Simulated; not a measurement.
# GeNBe3, a composed functional: a self-consistent calculation at fixed positions

Program: an electronic-structure code (development build), plane waves with its own PAW datasets. The cell is a known structure type with other elements put in, at an estimated volume. It was generated, and needn't be a real material.

## Input

Lengths are in Å, energies in eV and positions fractional. Keys for the starting density, mixing and convergence are left out.

```yaml
crystal:
  lattice:
    - [3.650476, 0.0, 0.0]
    - [0.0, 3.650476, 0.0]
    - [0.0, 0.0, 3.650476]
  atoms:
    - { symbol: Ge, position: [0.5, 0.5, 0.5] }
    - { symbol: "N", position: [0.0, 0.0, 0.0] }
    - { symbol: Be, position: [0.0, 0.5, 0.5] }
    - { symbol: Be, position: [0.5, 0.0, 0.5] }
    - { symbol: Be, position: [0.5, 0.5, 0.0] }
kpoints:
  mp_grid: { grid: [5, 5, 5], shift: [0.0, 0.0, 0.0] }
magnetization:
  spin_polarized: false
scf:
  occupations: { method: fermi_dirac }
  lower_state_search: "off"
hamiltonian:
  pseudopotentials: { kind: paw }
  xc:
    exchange: { pbe: { weight: 1.0, kappa: 0.843, mu: 0.2379 } }
    correlation: pbesol
basis:
  ecutwfc: 420
```

## Result

- Free energy: -4967.0518 eV per cell, -993.4104 eV per atom (its zero depends on the PAW datasets)
- Energy extrapolated to zero smearing: -4967.0028 eV per cell
- Valence electrons: 25
- k-points at the start of the run: 10
- Spin: not polarised

Electrons near each atom are the smooth valence density's integral over a sphere (radii in Å: Ge 1.40, N 1.02, Be 1.31). The spheres may overlap, only waves up to 11 Å⁻¹ are summed, and the values aren't ionic charges.

| Atom | Electrons |
|---|---|
| Ge 1 | 14.70 |
| N 2 | 4.39 |
| Be 3 | 2.83 |
| Be 4 | 2.83 |
| Be 5 | 2.83 |

Long-wave Fourier components of the smooth valence density, as its integral over the cell times exp(-iG·r), in electrons:

| h k l | d, Å | Re | Im |
|---|---|---|---|
| 0 0 1 | 3.651 | -7.87 | 0.00 |
| 0 1 0 | 3.651 | -7.87 | 0.00 |
| 1 0 0 | 3.651 | -7.87 | 0.00 |
| 0 1 1 | 2.581 | 11.6 | 0.00 |
| 0 1 -1 | 2.581 | 11.6 | 0.00 |
| 1 0 1 | 2.581 | 11.6 | 0.00 |
| 1 0 -1 | 2.581 | 11.6 | 0.00 |
| 1 1 0 | 2.581 | 11.6 | 0.00 |
| 1 -1 0 | 2.581 | 11.6 | 0.00 |
| 1 1 1 | 2.108 | -5.15 | 0.00 |
| 1 1 -1 | 2.108 | -5.15 | 0.00 |
| 1 -1 1 | 2.108 | -5.15 | 0.00 |
| 1 -1 -1 | 2.108 | -5.15 | 0.00 |
| 0 0 2 | 1.825 | 8.27 | 0.00 |

This state isn't known to be the ground state.
